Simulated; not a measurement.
# Sm2Bi2, PBE: a self-consistent calculation at fixed positions

Program: an electronic-structure code (development build), plane waves with its own PAW datasets. The cell is strained, with displaced atoms. It was generated, and needn't be a real material.

## Input

Lengths are in Å, energies in eV and positions fractional. Keys for the starting density, mixing and convergence are left out.

```yaml
crystal:
  lattice:
    - [-3.226305, -0.044779, 3.154955]
    - [3.23331, -0.072046, 3.16196]
    - [-0.027267, 6.158658, -0.116824]
  atoms:
    - { symbol: Sm, position: [0.995938, 0.926102, 0.05724] }
    - { symbol: Sm, position: [0.531309, 0.389747, 0.476652] }
    - { symbol: Bi, position: [0.988566, 0.977671, 0.501136] }
    - { symbol: Bi, position: [0.551319, 0.517706, 0.008897] }
kpoints:
  mp_grid: { grid: [4, 4, 3], shift: [0.5, 0.0, 0.0] }
magnetization:
  spin_polarized: false
scf:
  occupations: { method: fermi_dirac }
  lower_state_search: "off"
hamiltonian:
  pseudopotentials: { kind: paw }
  xc: pbe
basis:
  ecutwfc: 420
```

## Result

- Free energy: -41274.7856 eV per cell, -10318.6964 eV per atom (its zero depends on the PAW datasets)
- Energy extrapolated to zero smearing: -41273.9858 eV per cell
- Valence electrons: 62
- k-points at the start of the run: 24
- Spin: not polarised

Electrons near each atom are the smooth valence density's integral over a sphere (radii in Å: Sm 1.40, Bi 1.40). The spheres may overlap, only waves up to 11 Å⁻¹ are summed, and the values aren't ionic charges.

| Atom | Electrons |
|---|---|
| Sm 1 | 13.85 |
| Sm 2 | 13.77 |
| Bi 3 | 13.17 |
| Bi 4 | 13.13 |

Long-wave Fourier components of the smooth valence density, as its integral over the cell times exp(-iG·r), in electrons:

| h k l | d, Å | Re | Im |
|---|---|---|---|
| 0 0 1 | 6.155 | -0.72 | -7.34 |
| 0 1 0 | 4.519 | 1.43 | 0.56 |
| 1 0 0 | 4.511 | 0.80 | 6.95 |
| 0 1 -1 | 3.701 | -3.47 | 12.1 |
| 1 0 -1 | 3.675 | 0.27 | 2.20 |
| 1 0 1 | 3.603 | 1.42 | -0.95 |
| 0 1 1 | 3.587 | -1.93 | 8.92 |
| 1 -1 0 | 3.230 | 31.1 | -13.5 |
| 1 1 0 | 3.157 | 31.7 | 6.81 |
| 0 0 2 | 3.078 | 31.2 | -4.26 |
| 1 -1 1 | 2.870 | -0.55 | -1.82 |
| 1 1 -1 | 2.853 | -2.74 | -0.95 |
| 1 -1 -1 | 2.850 | 3.99 | 5.77 |
| 1 1 1 | 2.767 | 0.75 | -8.63 |

This state isn't known to be the ground state.
